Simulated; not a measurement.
# Si4Nd2Co4, PBE: a self-consistent calculation at fixed positions

Program: an electronic-structure code (development build), plane waves with its own PAW datasets. The cell is strained, with displaced atoms. It was generated, and needn't be a real material.

## Input

Lengths are in Å, energies in eV and positions fractional. Keys for the starting density, mixing and convergence are left out.

```yaml
crystal:
  lattice:
    - [0.157033, 8.032627, 0.032503]
    - [3.976526, 0.078517, -0.038539]
    - [2.075744, 2.02708, -4.933523]
  atoms:
    - { symbol: Si, position: [0.218322, 0.407118, 0.200285] }
    - { symbol: Si, position: [0.708021, 0.421187, 0.237927] }
    - { symbol: Si, position: [0.291548, 0.59609, 0.825933] }
    - { symbol: Si, position: [0.793789, 0.59714, 0.755952] }
    - { symbol: Nd, position: [0.00946, 0.005637, 0.00343] }
    - { symbol: Nd, position: [0.490959, 0.058137, 0.979882] }
    - { symbol: Co, position: [0.39669, 0.210571, 0.47045] }
    - { symbol: Co, position: [0.86887, 0.206154, 0.552692] }
    - { symbol: Co, position: [0.123164, 0.750926, 0.441993] }
    - { symbol: Co, position: [0.611036, 0.758695, 0.464879] }
kpoints:
  mp_grid: { grid: [3, 5, 4], shift: [0.0, 0.0, 0.0] }
magnetization:
  spin_polarized: false
scf:
  occupations: { method: fermi_dirac }
  lower_state_search: "off"
hamiltonian:
  pseudopotentials: { kind: paw }
  xc: pbe
basis:
  ecutwfc: 420
```

## Result

- Free energy: -37709.4193 eV per cell, -3770.9419 eV per atom (its zero depends on the PAW datasets)
- Energy extrapolated to zero smearing: -37708.8557 eV per cell
- Valence electrons: 112
- k-points at the start of the run: 31
- Spin: not polarised

Electrons near each atom are the smooth valence density's integral over a sphere (radii in Å: Si 1.40, Nd 1.40, Co 1.39). The spheres may overlap, only waves up to 11 Å⁻¹ are summed, and the values aren't ionic charges.

| Atom | Electrons |
|---|---|
| Si 1 | 4.28 |
| Si 2 | 3.77 |
| Si 3 | 4.05 |
| Si 4 | 3.75 |
| Nd 5 | 11.62 |
| Nd 6 | 11.70 |
| Co 7 | 16.71 |
| Co 8 | 16.85 |
| Co 9 | 16.71 |
| Co 10 | 16.87 |

Long-wave Fourier components of the smooth valence density, as its integral over the cell times exp(-iG·r), in electrons:

| h k l | d, Å | Re | Im |
|---|---|---|---|
| 1 0 0 | 7.456 | -2.89 | -0.34 |
| 1 0 1 | 5.059 | -3.90 | -1.03 |
| 0 0 1 | 4.921 | -35.2 | -5.67 |
| 2 0 0 | 3.728 | 15.6 | -0.12 |
| 0 1 1 | 3.710 | 13.4 | -2.33 |
| 2 0 1 | 3.705 | -3.83 | -0.42 |
| 0 1 0 | 3.660 | 17.9 | -2.10 |
| 1 1 1 | 3.568 | 4.35 | 3.90 |
| 1 0 -1 | 3.547 | 9.32 | -5.97 |
| 1 -1 0 | 3.440 | -2.14 | -3.18 |
| 1 1 0 | 3.150 | 1.97 | 3.55 |
| 1 -1 -1 | 3.120 | 9.30 | 0.40 |
| 2 1 1 | 2.881 | -31.7 | -13.3 |
| 2 -1 0 | 2.770 | -31.8 | 7.50 |

This state isn't known to be the ground state.
